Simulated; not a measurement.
# Sn2Lu2Ag2, HSE06: a self-consistent calculation at fixed positions

Program: an electronic-structure code (development build), plane waves with its own PAW datasets. The cell is strained, with displaced atoms. It was generated, and needn't be a real material.

## Input

Lengths are in Å, energies in eV and positions fractional. Keys for the starting density, mixing and convergence are left out.

```yaml
crystal:
  lattice:
    - [4.491128, -0.0359, 0.010362]
    - [-2.276654, 3.944814, -0.006158]
    - [0.016168, -0.00176, 7.126453]
  atoms:
    - { symbol: Sn, position: [0.335004, 0.682143, 0.281969] }
    - { symbol: Sn, position: [0.647333, 0.302924, 0.801985] }
    - { symbol: Lu, position: [0.028076, 0.052286, 5.2e-05] }
    - { symbol: Lu, position: [0.034437, 0.010349, 0.469033] }
    - { symbol: Ag, position: [0.360072, 0.631634, 0.703495] }
    - { symbol: Ag, position: [0.627874, 0.330844, 0.149103] }
kpoints:
  mp_grid: { grid: [3, 3, 2], shift: [0, 0, 0] }
magnetization:
  spin_polarized: false
scf:
  occupations: { method: fermi_dirac }
hamiltonian:
  pseudopotentials: { kind: paw }
  xc: hse06
basis:
  ecutwfc: 420
```

## Result

The hybrid ran on the mesh above. Its free energy and density were then corrected to a 5×5×3 mesh, by adding the change that a PBE run showed between the two meshes.

- Free energy: -56710.2592 eV per cell, -9451.7099 eV per atom (its zero depends on the PAW datasets)
- Valence electrons: 116
- k-points at the start of the run: 10
- Spin: not polarised

Electrons near each atom are the smooth valence density's integral over a sphere (radii in Å: Sn 1.40, Lu 1.40, Ag 1.40). The spheres may overlap, only waves up to 11 Å⁻¹ are summed, and the values aren't ionic charges.

| Atom | Electrons |
|---|---|
| Sn 1 | 12.56 |
| Sn 2 | 12.67 |
| Lu 3 | 23.04 |
| Lu 4 | 22.85 |
| Ag 5 | 18.34 |
| Ag 6 | 18.54 |

Long-wave Fourier components of the smooth valence density, as the integral over the cell of the density times exp(-iG·r), in electrons:

| h k l | d, Å | Re | Im |
|---|---|---|---|
| 0 0 1 | 7.126 | 7.31 | -2.16 |
| 0 1 0 | 3.926 | 13.4 | -10.0 |
| 1 -1 0 | 3.925 | 21.1 | 0.47 |
| 1 0 0 | 3.872 | 7.58 | -9.01 |
| 0 0 2 | 3.563 | 4.05 | -4.74 |
| 1 -1 1 | 3.444 | -11.9 | -12.0 |
| 0 1 -1 | 3.440 | 1.31 | -13.1 |
| 0 1 1 | 3.438 | -5.35 | -25.6 |
| 1 -1 -1 | 3.432 | 7.77 | -8.40 |
| 1 0 1 | 3.408 | -0.67 | 8.62 |
| 1 0 -1 | 3.397 | -6.24 | 18.3 |
| 1 -1 2 | 2.644 | 37.4 | -0.93 |
| 0 1 -2 | 2.639 | 45.2 | -23.6 |
| 0 1 2 | 2.638 | 39.3 | 2.16 |

This state isn't known to be the ground state.
